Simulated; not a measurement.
# S4Rb4Cu2, a composed functional: a self-consistent calculation at fixed positions

Program: an electronic-structure code (development build), plane waves with its own PAW datasets. The cell is a known structure type with other elements put in, at an estimated volume. It was generated, and needn't be a real material.

## Input

Lengths are in Å, energies in eV and positions fractional. Keys for the starting density, mixing and convergence are left out.

```yaml
crystal:
  lattice:
    - [0.0, 0.0, 6.392134]
    - [7.228848, 0.0, 0.0]
    - [3.614424, 6.671377, -3.196067]
  atoms:
    - { symbol: S, position: [0.8996, 0.2877, 0.7992] }
    - { symbol: S, position: [0.1004, 0.7123, 0.2008] }
    - { symbol: S, position: [0.6004, 0.0869, 0.2008] }
    - { symbol: S, position: [0.3996, 0.9131, 0.7992] }
    - { symbol: Rb, position: [0.14885, 0.19605, 0.2977] }
    - { symbol: Rb, position: [0.85115, 0.80395, 0.7023] }
    - { symbol: Rb, position: [0.35115, 0.49375, 0.7023] }
    - { symbol: Rb, position: [0.64885, 0.50625, 0.2977] }
    - { symbol: Cu, position: [0.25, 0.0, 0.0] }
    - { symbol: Cu, position: [0.75, 0.0, 0.0] }
kpoints:
  mp_grid: { grid: [3, 3, 3], shift: [0.0, 0.0, 0.5] }
magnetization:
  spin_polarized: false
scf:
  occupations: { method: gaussian, width: 0.0292 }
  lower_state_search: "off"
hamiltonian:
  pseudopotentials: { kind: paw }
  xc:
    exchange: { pbe: { weight: 1.0, kappa: 1.144, mu: 0.2617 } }
    correlation: pbe
basis:
  ecutwfc: 420
```

## Result

- Free energy: -30138.2746 eV per cell, -3013.8275 eV per atom (its zero depends on the PAW datasets)
- Energy extrapolated to zero smearing: -30138.2699 eV per cell
- Valence electrons: 98
- k-points at the start of the run: 8
- Spin: not polarised

Electrons near each atom are the smooth valence density's integral over a sphere (radii in Å: S 1.32, Rb 1.40, Cu 1.40). The spheres may overlap, only waves up to 11 Å⁻¹ are summed, and the values aren't ionic charges.

| Atom | Electrons |
|---|---|
| S 1 | 5.25 |
| S 2 | 5.25 |
| S 3 | 5.25 |
| S 4 | 5.25 |
| Rb 5 | 7.47 |
| Rb 6 | 7.47 |
| Rb 7 | 7.47 |
| Rb 8 | 7.47 |
| Cu 9 | 18.28 |
| Cu 10 | 18.28 |

Long-wave Fourier components of the smooth valence density, as its integral over the cell times exp(-iG·r), in electrons:

| h k l | d, Å | Re | Im |
|---|---|---|---|
| 0 0 1 | 6.671 | 33.4 | 0.00 |
| 0 1 0 | 6.356 | 32.2 | 0.00 |
| 0 1 1 | 6.356 | 32.2 | 0.00 |
| 1 1 1 | 3.890 | -3.79 | 0.00 |
| 1 -1 0 | 3.890 | 3.79 | 0.00 |
| 1 1 -1 | 3.890 | 3.79 | 0.00 |
| 1 -1 -2 | 3.890 | -3.79 | 0.00 |
| 0 1 2 | 3.788 | 41.0 | 0.00 |
| 0 1 -1 | 3.788 | 41.0 | 0.00 |
| 0 2 1 | 3.614 | 13.6 | 0.00 |
| 0 0 2 | 3.336 | 4.28 | 0.00 |
| 2 0 -1 | 3.196 | 0.23 | 0.00 |
| 0 2 0 | 3.178 | 29.0 | 0.00 |
| 0 2 2 | 3.178 | 29.0 | 0.00 |

This state isn't known to be the ground state.
